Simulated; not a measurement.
# Li4Hg4, a composed functional: a self-consistent calculation at fixed positions

Program: an electronic-structure code (development build), plane waves with its own PAW datasets. The cell is strained, with displaced atoms. It was generated, and needn't be a real material.

## Input

Lengths are in Å, energies in eV and positions fractional. Keys for the starting density, mixing and convergence are left out.

```yaml
crystal:
  lattice:
    - [6.576387, 0.043721, 0.009691]
    - [0.043721, 6.743955, -0.042392]
    - [0.004846, -0.021196, 3.28129]
  atoms:
    - { symbol: Li, position: [0.000949, 0.018423, 0.005112] }
    - { symbol: Li, position: [0.988908, 0.509057, 0.027874] }
    - { symbol: Li, position: [0.490533, 0.018991, 0.006417] }
    - { symbol: Li, position: [0.500045, 0.494008, 0.031262] }
    - { symbol: Hg, position: [0.250005, 0.257125, 0.485868] }
    - { symbol: Hg, position: [0.244205, 0.750801, 0.533118] }
    - { symbol: Hg, position: [0.737073, 0.256579, 0.514292] }
    - { symbol: Hg, position: [0.742608, 0.747046, 0.529908] }
kpoints:
  mp_grid: { grid: [3, 3, 6], shift: [0.5, 0.5, 0.0] }
magnetization:
  spin_polarized: false
scf:
  occupations: { method: gaussian, width: 0.135 }
  lower_state_search: "off"
hamiltonian:
  pseudopotentials: { kind: paw }
  xc:
    exchange: { pbe: { weight: 1.0, kappa: 0.541, mu: 0.1444 } }
    correlation: { pbe: { weight: 1.0, beta: 0.0885 } }
basis:
  ecutwfc: 420
```

## Result

- Free energy: -55488.9293 eV per cell, -6936.1162 eV per atom (its zero depends on the PAW datasets)
- Energy extrapolated to zero smearing: -55488.9171 eV per cell
- Valence electrons: 92
- k-points at the start of the run: 28
- Spin: not polarised

Electrons near each atom are the smooth valence density's integral over a sphere (radii in Å: Li 1.40, Hg 1.40). The spheres may overlap, only waves up to 11 Å⁻¹ are summed, and the values aren't ionic charges.

| Atom | Electrons |
|---|---|
| Li 1 | 2.71 |
| Li 2 | 2.75 |
| Li 3 | 2.76 |
| Li 4 | 2.80 |
| Hg 5 | 18.57 |
| Hg 6 | 18.54 |
| Hg 7 | 18.57 |
| Hg 8 | 18.55 |

Long-wave Fourier components of the smooth valence density, as its integral over the cell times exp(-iG·r), in electrons:

| h k l | d, Å | Re | Im |
|---|---|---|---|
| 0 1 0 | 6.743 | -1.83 | -0.53 |
| 1 0 0 | 6.576 | -1.64 | -0.06 |
| 1 1 0 | 4.739 | 0.02 | 0.74 |
| 1 -1 0 | 4.677 | 0.15 | -2.03 |
| 0 2 0 | 3.372 | -46.7 | 0.96 |
| 2 0 0 | 3.288 | -45.6 | -3.91 |
| 0 0 1 | 3.281 | -45.2 | 4.41 |
| 1 2 0 | 3.016 | 1.80 | -0.34 |
| 1 -2 0 | 2.984 | 0.46 | 0.45 |
| 2 1 0 | 2.971 | 1.26 | -0.46 |
| 0 1 -1 | 2.965 | 6.12 | -0.57 |
| 2 -1 0 | 2.940 | 1.14 | 0.53 |
| 1 0 1 | 2.939 | -0.82 | -0.04 |
| 0 1 1 | 2.936 | -3.59 | 0.47 |

This state isn't known to be the ground state.
